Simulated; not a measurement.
# Nb3Ga6, a composed functional: a self-consistent calculation at fixed positions

Program: an electronic-structure code (development build), plane waves with its own PAW datasets. The cell is a known structure type with other elements put in, at an estimated volume. It was generated, and needn't be a real material.

## Input

Lengths are in Å, energies in eV and positions fractional. Keys for the starting density, mixing and convergence are left out.

```yaml
crystal:
  lattice:
    - [2.503727, 4.33658, 0.0]
    - [-2.503727, 4.33658, 0.0]
    - [0.0, 0.0, 6.837604]
  atoms:
    - { symbol: Nb, position: [0.5, 0.5, 0.5] }
    - { symbol: Nb, position: [0.5, 0.0, 0.83333] }
    - { symbol: Nb, position: [0.0, 0.5, 0.16667] }
    - { symbol: Ga, position: [0.16667, 0.16667, 0.5] }
    - { symbol: Ga, position: [0.83333, 0.33334, 0.83333] }
    - { symbol: Ga, position: [0.66666, 0.16667, 0.16667] }
    - { symbol: Ga, position: [0.83333, 0.83333, 0.5] }
    - { symbol: Ga, position: [0.16667, 0.66666, 0.83333] }
    - { symbol: Ga, position: [0.33334, 0.83333, 0.16667] }
kpoints:
  mp_grid: { grid: [4, 4, 3], shift: [0.0, 0.0, 0.0] }
magnetization:
  spin_polarized: false
scf:
  occupations: { method: fermi_dirac, width: 0.0577 }
  lower_state_search: "off"
hamiltonian:
  pseudopotentials: { kind: paw }
  xc: { exchange: { b88: 0.25, rpbe: 0.75 }, correlation: vwn5 }
basis:
  ecutwfc: 420
```

## Result

- Free energy: -36766.9557 eV per cell, -4085.2173 eV per atom (its zero depends on the PAW datasets)
- Energy extrapolated to zero smearing: -36766.9033 eV per cell
- Valence electrons: 117
- k-points at the start of the run: 8
- Spin: not polarised

Electrons near each atom are the smooth valence density's integral over a sphere (radii in Å: Nb 1.40, Ga 1.40). The spheres may overlap, only waves up to 11 Å⁻¹ are summed, and the values aren't ionic charges.

| Atom | Electrons |
|---|---|
| Nb 1 | 11.32 |
| Nb 2 | 11.32 |
| Nb 3 | 11.32 |
| Ga 4 | 12.23 |
| Ga 5 | 12.23 |
| Ga 6 | 12.23 |
| Ga 7 | 12.23 |
| Ga 8 | 12.23 |
| Ga 9 | 12.23 |

Long-wave Fourier components of the smooth valence density, as its integral over the cell times exp(-iG·r), in electrons:

| h k l | d, Å | Re | Im |
|---|---|---|---|
| 0 1 0 | 4.337 | 1.32 | 0.00 |
| 1 0 0 | 4.337 | 1.32 | 0.00 |
| 1 1 0 | 4.337 | 1.32 | 0.00 |
| 0 1 1 | 3.662 | -1.77 | -3.07 |
| 0 1 -1 | 3.662 | -1.77 | 3.07 |
| 1 0 1 | 3.662 | -1.77 | 3.07 |
| 1 0 -1 | 3.662 | -1.77 | -3.07 |
| 1 1 1 | 3.662 | 3.55 | 0.00 |
| 1 1 -1 | 3.662 | 3.55 | 0.00 |
| 0 1 2 | 2.685 | 2.65 | -4.60 |
| 0 1 -2 | 2.685 | 2.65 | 4.60 |
| 1 0 2 | 2.685 | 2.65 | 4.60 |
| 1 0 -2 | 2.685 | 2.65 | -4.60 |
| 1 1 2 | 2.685 | -5.31 | 0.00 |

This state isn't known to be the ground state.
